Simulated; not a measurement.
# O4AsLa2, PBE: a self-consistent calculation at fixed positions

Program: an electronic-structure code (development build), plane waves with its own PAW datasets. The cell is a known structure type with other elements put in, at an estimated volume. It was generated, and needn't be a real material.

## Input

Lengths are in Å, energies in eV and positions fractional. Keys for the starting density, mixing and convergence are left out.

```yaml
crystal:
  lattice:
    - [-2.777829, 2.800611, 0.0]
    - [2.777829, 0.0, 6.819013]
    - [2.777829, 2.800611, 0.0]
  atoms:
    - { symbol: O, position: [0.0, 0.0, 0.5] }
    - { symbol: O, position: [0.5, 0.0, 0.0] }
    - { symbol: O, position: [0.182, 0.364, 0.818] }
    - { symbol: O, position: [0.818, 0.636, 0.182] }
    - { symbol: As, position: [0.0, 0.0, 0.0] }
    - { symbol: La, position: [0.362, 0.724, 0.638] }
    - { symbol: La, position: [0.638, 0.276, 0.362] }
kpoints:
  mp_grid: { grid: [5, 3, 5], shift: [0.0, 0.0, 0.0] }
magnetization:
  spin_polarized: false
scf:
  occupations: { method: fermi_dirac }
  lower_state_search: "off"
hamiltonian:
  pseudopotentials: { kind: paw }
  xc: pbe
basis:
  ecutwfc: 420
```

## Result

- Free energy: -19631.3561 eV per cell, -2804.4794 eV per atom (its zero depends on the PAW datasets)
- Energy extrapolated to zero smearing: -19631.3153 eV per cell
- Valence electrons: 61
- k-points at the start of the run: 24
- Spin: not polarised

Electrons near each atom are the smooth valence density's integral over a sphere (radii in Å: O 0.95, As 1.40, La 1.40). The spheres may overlap, only waves up to 11 Å⁻¹ are summed, and the values aren't ionic charges.

| Atom | Electrons |
|---|---|
| O 1 | 5.73 |
| O 2 | 5.73 |
| O 3 | 5.55 |
| O 4 | 5.55 |
| As 5 | 14.64 |
| La 6 | 8.15 |
| La 7 | 8.15 |

Long-wave Fourier components of the smooth valence density, as its integral over the cell times exp(-iG·r), in electrons:

| h k l | d, Å | Re | Im |
|---|---|---|---|
| 0 1 0 | 6.819 | 14.6 | 0.00 |
| 0 0 1 | 3.789 | 8.36 | 0.00 |
| 0 1 1 | 3.789 | 8.36 | 0.00 |
| 1 0 0 | 3.789 | 8.36 | 0.00 |
| 1 -1 0 | 3.789 | 8.36 | 0.00 |
| 0 2 0 | 3.409 | 9.76 | 0.00 |
| 0 1 -1 | 2.979 | 8.08 | 0.00 |
| 0 2 1 | 2.979 | 8.08 | 0.00 |
| 1 1 0 | 2.979 | 8.08 | 0.00 |
| 1 -2 0 | 2.979 | 8.08 | 0.00 |
| 1 0 1 | 2.801 | 16.8 | 0.00 |
| 1 -1 -1 | 2.778 | 16.6 | 0.00 |
| 1 1 1 | 2.591 | -5.37 | 0.00 |
| 1 -1 1 | 2.591 | -5.37 | 0.00 |

This state isn't known to be the ground state.
